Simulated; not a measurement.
# Sm2Ru5Ga9, r2SCAN: a self-consistent calculation at fixed positions

Program: an electronic-structure code (development build), plane waves with its own PAW datasets. The cell is strained, with displaced atoms. It was generated, and needn't be a real material.

## Input

Lengths are in Å, energies in eV and positions fractional. Keys for the starting density, mixing and convergence are left out.

```yaml
crystal:
  lattice:
    - [-0.00826, 6.304066, -0.060035]
    - [6.409254, -0.00826, -0.08704]
    - [3.295962, 3.213748, -6.923183]
  atoms:
    - { symbol: Sm, position: [0.494587, 0.964807, 0.011683] }
    - { symbol: Sm, position: [0.979245, 0.47557, 0.997956] }
    - { symbol: Ru, position: [0.146636, 0.154136, 0.646057] }
    - { symbol: Ru, position: [0.843898, 0.852662, 0.336659] }
    - { symbol: Ru, position: [0.76177, 0.247177, 0.491584] }
    - { symbol: Ru, position: [0.224162, 0.726339, 0.519824] }
    - { symbol: Ru, position: [0.507299, 0.51153, 0.991446] }
    - { symbol: Ga, position: [0.453858, 0.459345, 0.709969] }
    - { symbol: Ga, position: [0.411831, 0.841734, 0.702653] }
    - { symbol: Ga, position: [0.882809, 0.852482, 0.707386] }
    - { symbol: Ga, position: [0.852611, 0.47102, 0.694446] }
    - { symbol: Ga, position: [0.568491, 0.170363, 0.289017] }
    - { symbol: Ga, position: [0.566963, 0.534869, 0.334405] }
    - { symbol: Ga, position: [0.166583, 0.581077, 0.254672] }
    - { symbol: Ga, position: [0.135409, 0.127655, 0.288845] }
    - { symbol: Ga, position: [0.052632, 0.030626, 0.984681] }
kpoints:
  mp_grid: { grid: [3, 3, 3], shift: [0.5, 0.0, 0.0] }
magnetization:
  spin_polarized: false
scf:
  occupations: { method: fermi_dirac, width: 0.0987 }
  lower_state_search: "off"
hamiltonian:
  pseudopotentials: { kind: paw }
  xc: r2scan
basis:
  ecutwfc: 500
```

## Result

- Free energy: -80077.5592 eV per cell, -5004.8475 eV per atom (its zero depends on the PAW datasets)
- Energy extrapolated to zero smearing: -80077.3310 eV per cell
- Valence electrons: 229
- k-points at the start of the run: 14
- Spin: not polarised

Electrons near each atom are the smooth valence density's integral over a sphere (radii in Å: Sm 1.40, Ru 1.40, Ga 1.40). The spheres may overlap, only waves up to 11 Å⁻¹ are summed, and the values aren't ionic charges.

| Atom | Electrons |
|---|---|
| Sm 1 | 13.79 |
| Sm 2 | 13.83 |
| Ru 3 | 15.10 |
| Ru 4 | 15.11 |
| Ru 5 | 15.09 |
| Ru 6 | 15.21 |
| Ru 7 | 15.16 |
| Ga 8 | 12.24 |
| Ga 9 | 12.22 |
| Ga 10 | 12.49 |
| Ga 11 | 12.39 |
| Ga 12 | 12.20 |
| Ga 13 | 12.22 |
| Ga 14 | 12.18 |
| Ga 15 | 12.31 |
| Ga 16 | 12.27 |

Long-wave Fourier components of the smooth valence density, as its integral over the cell times exp(-iG·r), in electrons:

| h k l | d, Å | Re | Im |
|---|---|---|---|
| 0 0 1 | 6.847 | -16.8 | 1.55 |
| 0 1 1 | 5.866 | -11.4 | -3.79 |
| 1 0 1 | 5.768 | -4.06 | -2.58 |
| 0 1 0 | 5.743 | -5.43 | 2.80 |
| 1 0 0 | 5.684 | 3.28 | -2.73 |
| 1 -1 0 | 4.500 | 7.24 | -4.40 |
| 1 1 1 | 4.487 | 3.54 | -9.06 |
| 1 1 2 | 3.811 | 1.54 | -8.03 |
| 1 -1 -1 | 3.770 | 4.32 | 1.01 |
| 0 1 2 | 3.767 | 0.41 | -4.17 |
| 1 -1 1 | 3.751 | 7.07 | 6.07 |
| 1 0 2 | 3.731 | -16.2 | -4.94 |
| 1 1 0 | 3.697 | 24.6 | -8.92 |
| 0 1 -1 | 3.670 | 4.14 | 3.45 |

This state isn't known to be the ground state.
